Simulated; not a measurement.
# B2Cu4Se8Cd2, PBE: a self-consistent calculation at fixed positions

Program: an electronic-structure code (development build), plane waves with its own PAW datasets. The cell is a slab in vacuum. It was generated, and needn't be a real material.

## Input

Lengths are in Å, energies in eV and positions fractional. Keys for the starting density, mixing and convergence are left out.

```yaml
crystal:
  lattice:
    - [5.812598, 0.0, 0.0]
    - [0.250768, -5.706183, 0.0]
    - [0.0, 0.0, 28.54660422]
  atoms:
    - { symbol: B, position: [0.971166, 0.994065, 0.48391366] }
    - { symbol: B, position: [0.442212, 0.429911, 0.66450219] }
    - { symbol: Cu, position: [0.92673, 0.413412, 0.38176866] }
    - { symbol: Cu, position: [0.559146, 0.942971, 0.57796158] }
    - { symbol: Cu, position: [0.408025, 0.931336, 0.39629296] }
    - { symbol: Cu, position: [0.003686, 0.440438, 0.5756429] }
    - { symbol: Se, position: [0.709714, 0.673154, 0.42749081] }
    - { symbol: Se, position: [0.252453, 0.252798, 0.62309138] }
    - { symbol: Se, position: [0.18921, 0.69414, 0.33057937] }
    - { symbol: Se, position: [0.785766, 0.171665, 0.52912497] }
    - { symbol: Se, position: [0.190169, 0.181463, 0.42190494] }
    - { symbol: Se, position: [0.779483, 0.717333, 0.61393219] }
    - { symbol: Se, position: [0.681253, 0.225589, 0.33699503] }
    - { symbol: Se, position: [0.226767, 0.7406, 0.52892987] }
    - { symbol: Cd, position: [0.450097, 0.448263, 0.47657257] }
    - { symbol: Cd, position: [0.029273, 0.026195, 0.66942064] }
kpoints:
  mp_grid: { grid: [3, 3, 1], shift: [0.5, 0.0, 0.0] }
magnetization:
  spin_polarized: false
scf:
  occupations: { method: fermi_dirac }
hamiltonian:
  pseudopotentials: { kind: paw }
  xc: pbe
basis:
  ecutwfc: 420
efield:
  axis: 3
  dipole_correction: true
```

## Result

- Free energy: -87065.9787 eV per cell, -5441.6237 eV per atom (its zero depends on the PAW datasets)
- Energy extrapolated to zero smearing: -87065.7739 eV per cell
- Valence electrons: 250
- k-points at the start of the run: 5
- Spin: not polarised

Electrons near each atom are the smooth valence density's integral over a sphere (radii in Å: B 1.15, Cu 1.40, Se 1.40, Cd 1.40). The spheres may overlap, only waves up to 11 Å⁻¹ are summed, and the values aren't ionic charges.

| Atom | Electrons |
|---|---|
| B 1 | 2.39 |
| B 2 | 2.32 |
| Cu 3 | 18.76 |
| Cu 4 | 18.81 |
| Cu 5 | 18.81 |
| Cu 6 | 18.77 |
| Se 7 | 15.03 |
| Se 8 | 15.46 |
| Se 9 | 14.62 |
| Se 10 | 15.24 |
| Se 11 | 15.37 |
| Se 12 | 15.27 |
| Se 13 | 14.75 |
| Se 14 | 14.97 |
| Cd 15 | 18.80 |
| Cd 16 | 18.72 |

Long-wave Fourier components of the smooth valence density, as its integral over the cell times exp(-iG·r), in electrons:

| h k l | d, Å | Re | Im |
|---|---|---|---|
| 0 0 1 | 28.547 | -195 | -4.72 |
| 0 0 2 | 14.273 | 72.3 | 3.32 |
| 0 0 3 | 9.515 | 34.1 | 4.59 |
| 0 0 4 | 7.137 | -68.8 | -13.4 |
| 1 0 0 | 5.807 | 11.3 | -4.93 |
| 0 0 5 | 5.709 | 44.3 | 17.1 |
| 0 1 0 | 5.706 | 1.03 | -10.8 |
| 1 0 1 | 5.691 | -2.42 | 18.3 |
| 1 0 -1 | 5.691 | -1.28 | -13.7 |
| 0 1 1 | 5.596 | 4.29 | 24.7 |
| 0 1 -1 | 5.596 | 3.40 | -10.4 |
| 1 0 2 | 5.379 | -13.1 | -17.3 |
| 1 0 -2 | 5.379 | -21.0 | 21.7 |
| 0 1 2 | 5.298 | -10.7 | -17.5 |

This state isn't known to be the ground state.
